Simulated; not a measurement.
# RuV3N, PBE: a self-consistent calculation at fixed positions

Program: an electronic-structure code (development build), plane waves with its own PAW datasets. The cell is a known structure type with other elements put in, at an estimated volume. It was generated, and needn't be a real material.

## Input

Lengths are in Å, energies in eV and positions fractional. Keys for the starting density, mixing and convergence are left out.

```yaml
crystal:
  lattice:
    - [3.88997099, 0.0, 0.0]
    - [0.0, 3.88997099, 0.0]
    - [0.0, 0.0, 3.88997099]
  atoms:
    - { symbol: Ru, position: [0.0, 0.0, 0.0] }
    - { symbol: V, position: [0.0, 0.5, 0.5] }
    - { symbol: V, position: [0.5, 0.0, 0.5] }
    - { symbol: V, position: [0.5, 0.5, 0.0] }
    - { symbol: "N", position: [0.5, 0.5, 0.5] }
kpoints:
  mp_grid: { grid: [5, 5, 5], shift: [0.5, 0.5, 0.5] }
magnetization:
  spin_polarized: false
scf:
  occupations: { method: fermi_dirac }
  lower_state_search: "off"
hamiltonian:
  pseudopotentials: { kind: paw }
  xc: pbe
basis:
  ecutwfc: 420
```

## Result

- Free energy: -15002.8191 eV per cell, -3000.5638 eV per atom (its zero depends on the PAW datasets)
- Energy extrapolated to zero smearing: -15002.7413 eV per cell
- Valence electrons: 60
- k-points at the start of the run: 10
- Spin: not polarised

Electrons near each atom are the smooth valence density's integral over a sphere (radii in Å: Ru 1.40, V 1.40, N 1.02). The spheres may overlap, only waves up to 11 Å⁻¹ are summed, and the values aren't ionic charges.

| Atom | Electrons |
|---|---|
| Ru 1 | 15.23 |
| V 2 | 12.89 |
| V 3 | 12.89 |
| V 4 | 12.89 |
| N 5 | 5.32 |

Long-wave Fourier components of the smooth valence density, as its integral over the cell times exp(-iG·r), in electrons:

| h k l | d, Å | Re | Im |
|---|---|---|---|
| 0 0 1 | 3.890 | -1.97 | 0.00 |
| 0 1 0 | 3.890 | -1.97 | 0.00 |
| 1 0 0 | 3.890 | -1.97 | 0.00 |
| 0 1 1 | 2.751 | 4.16 | 0.00 |
| 0 1 -1 | 2.751 | 4.16 | 0.00 |
| 1 0 1 | 2.751 | 4.16 | 0.00 |
| 1 0 -1 | 2.751 | 4.16 | 0.00 |
| 1 1 0 | 2.751 | 4.16 | 0.00 |
| 1 -1 0 | 2.751 | 4.16 | 0.00 |
| 1 1 1 | 2.246 | 23.7 | 0.00 |
| 1 1 -1 | 2.246 | 23.7 | 0.00 |
| 1 -1 1 | 2.246 | 23.7 | 0.00 |
| 1 -1 -1 | 2.246 | 23.7 | 0.00 |
| 0 0 2 | 1.945 | 23.9 | 0.00 |

This state isn't known to be the ground state.
